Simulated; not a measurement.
# TlO2Mo, r2SCAN with spin-orbit coupling: a self-consistent calculation at fixed positions

Program: an electronic-structure code (development build), plane waves with its own PAW datasets. The cell is a known structure type with other elements put in, at an estimated volume. It was generated, and needn't be a real material.

## Input

Lengths are in Å, energies in eV and positions fractional. Keys for the starting density, mixing and convergence are left out.

```yaml
crystal:
  lattice:
    - [3.113093, 0.0, 0.0]
    - [-1.556547, 2.69602, 0.0]
    - [-1.556547, 0.89867, 6.429154]
  atoms:
    - { symbol: Tl, position: [0.1667, 0.8333, 0.5001] }
    - { symbol: O, position: [0.39, 0.61, 0.17] }
    - { symbol: Mo, position: [0.0, 0.0, 0.0], spin: 2, spin_axis: [1.0, 0.0, 0.0] }
    - { symbol: O, position: [0.61, 0.39, 0.83] }
kpoints:
  mp_grid: { grid: [7, 7, 3], shift: [0.5, 0.5, 0.0] }
magnetization:
  noncollinear: true
  spin_orbit: true
scf:
  occupations: { method: cold, width: 0.1967 }
hamiltonian:
  pseudopotentials: { kind: paw_fr }
  xc: r2scan
basis:
  ecutwfc: 500
```

## Result

- Free energy: -17523.9101 eV per cell, -4380.9775 eV per atom (its zero depends on the PAW datasets)
- Energy extrapolated to zero smearing: -17523.9124 eV per cell
- Valence electrons: 39
- k-points at the start of the run: 147
- Spin: spinor wavefunctions
- Total spin moment of the cell: about (1.2, 0.0, 0.0) μB

Electrons near each atom are the smooth valence density's integral over a sphere (radii in Å: Tl 1.40, O 0.95, Mo 1.40). The spheres may overlap, only waves up to 11 Å⁻¹ are summed, and the values aren't ionic charges. The spin moments are the program's own, under a smooth weight round each atom that overlaps its neighbours', so an atom can show some of a neighbour's spin and they needn't add up to the total.

| Atom | Electrons | Spin moment (x, y, z), μB |
|---|---|---|
| Tl 1 | 11.33 | 0.00, 0.00, 0.00 |
| O 2 | 5.74 | 0.19, 0.00, 0.00 |
| Mo 3 | 12.87 | 0.85, 0.00, 0.00 |
| O 4 | 5.75 | 0.20, 0.00, 0.00 |

Long-wave Fourier components of the smooth valence density, as its integral over the cell times exp(-iG·r), in electrons:

| h k l | d, Å | Re | Im |
|---|---|---|---|
| 0 0 1 | 6.429 | 6.32 | 0.00 |
| 0 0 2 | 3.215 | 10.6 | -0.02 |
| 0 1 0 | 2.670 | 3.39 | 5.21 |
| 1 0 0 | 2.670 | 3.39 | -5.21 |
| 1 -1 -1 | 2.670 | 3.40 | 5.21 |
| 0 1 1 | 2.596 | 5.14 | -5.03 |
| 1 0 -1 | 2.596 | 5.14 | 5.03 |
| 1 -1 0 | 2.596 | 5.13 | -5.04 |
| 0 1 -1 | 2.353 | -3.64 | -4.37 |
| 1 0 1 | 2.353 | -3.64 | 4.37 |
| 1 -1 -2 | 2.353 | -3.65 | -4.38 |
| 0 1 2 | 2.210 | 14.0 | 3.95 |
| 1 0 -2 | 2.210 | 14.0 | -3.95 |
| 1 -1 1 | 2.210 | 14.0 | 3.96 |

A later search on this cell and these settings reached a lower state, so the state above isn't the ground state.
